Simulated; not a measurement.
# TmSi2, PBE: a self-consistent calculation at fixed positions

Program: an electronic-structure code (development build), plane waves with its own PAW datasets. The cell is a known structure type with other elements put in, at an estimated volume. It was generated, and needn't be a real material.

## Input

Lengths are in Å, energies in eV and positions fractional. Keys for the starting density, mixing and convergence are left out.

```yaml
crystal:
  lattice:
    - [3.78896, 0.0, 0.0]
    - [-1.89448, 3.28134, 0.0]
    - [0.0, 0.0, 3.826598]
  atoms:
    - { symbol: Tm, position: [0.0, 0.0, 0.0] }
    - { symbol: Si, position: [0.3333, 0.6667, 0.5] }
    - { symbol: Si, position: [0.6666, 0.3333, 0.5] }
kpoints:
  mp_grid: { grid: [6, 6, 5], shift: [0.0, 0.0, 0.0] }
magnetization:
  spin_polarized: false
scf:
  occupations: { method: fermi_dirac }
  lower_state_search: "off"
hamiltonian:
  pseudopotentials: { kind: paw }
  xc: pbe
basis:
  ecutwfc: 420
```

## Result

- Free energy: -14184.1559 eV per cell, -4728.0520 eV per atom (its zero depends on the PAW datasets)
- Energy extrapolated to zero smearing: -14184.0255 eV per cell
- Valence electrons: 31
- k-points at the start of the run: 39
- Spin: not polarised

Electrons near each atom are the smooth valence density's integral over a sphere (radii in Å: Tm 1.40, Si 1.40). The spheres may overlap, only waves up to 11 Å⁻¹ are summed, and the values aren't ionic charges.

| Atom | Electrons |
|---|---|
| Tm 1 | 21.19 |
| Si 2 | 4.09 |
| Si 3 | 4.09 |

Long-wave Fourier components of the smooth valence density, as its integral over the cell times exp(-iG·r), in electrons:

| h k l | d, Å | Re | Im |
|---|---|---|---|
| 0 0 1 | 3.827 | 14.2 | 0.00 |
| 0 1 0 | 3.281 | 15.2 | 0.00 |
| 1 0 0 | 3.281 | 15.2 | 0.00 |
| 1 -1 0 | 3.281 | 15.2 | 0.00 |
| 0 1 1 | 2.491 | 14.5 | 0.00 |
| 0 1 -1 | 2.491 | 14.5 | 0.00 |
| 1 0 1 | 2.491 | 14.5 | 0.00 |
| 1 0 -1 | 2.491 | 14.5 | 0.00 |
| 1 -1 1 | 2.491 | 14.5 | 0.00 |
| 1 -1 -1 | 2.491 | 14.5 | 0.00 |
| 0 0 2 | 1.913 | 11.0 | 0.00 |
| 1 1 0 | 1.895 | 10.8 | 0.00 |
| 1 -2 0 | 1.895 | 10.8 | 0.00 |
| 2 -1 0 | 1.895 | 10.8 | 0.00 |

This state isn't known to be the ground state.
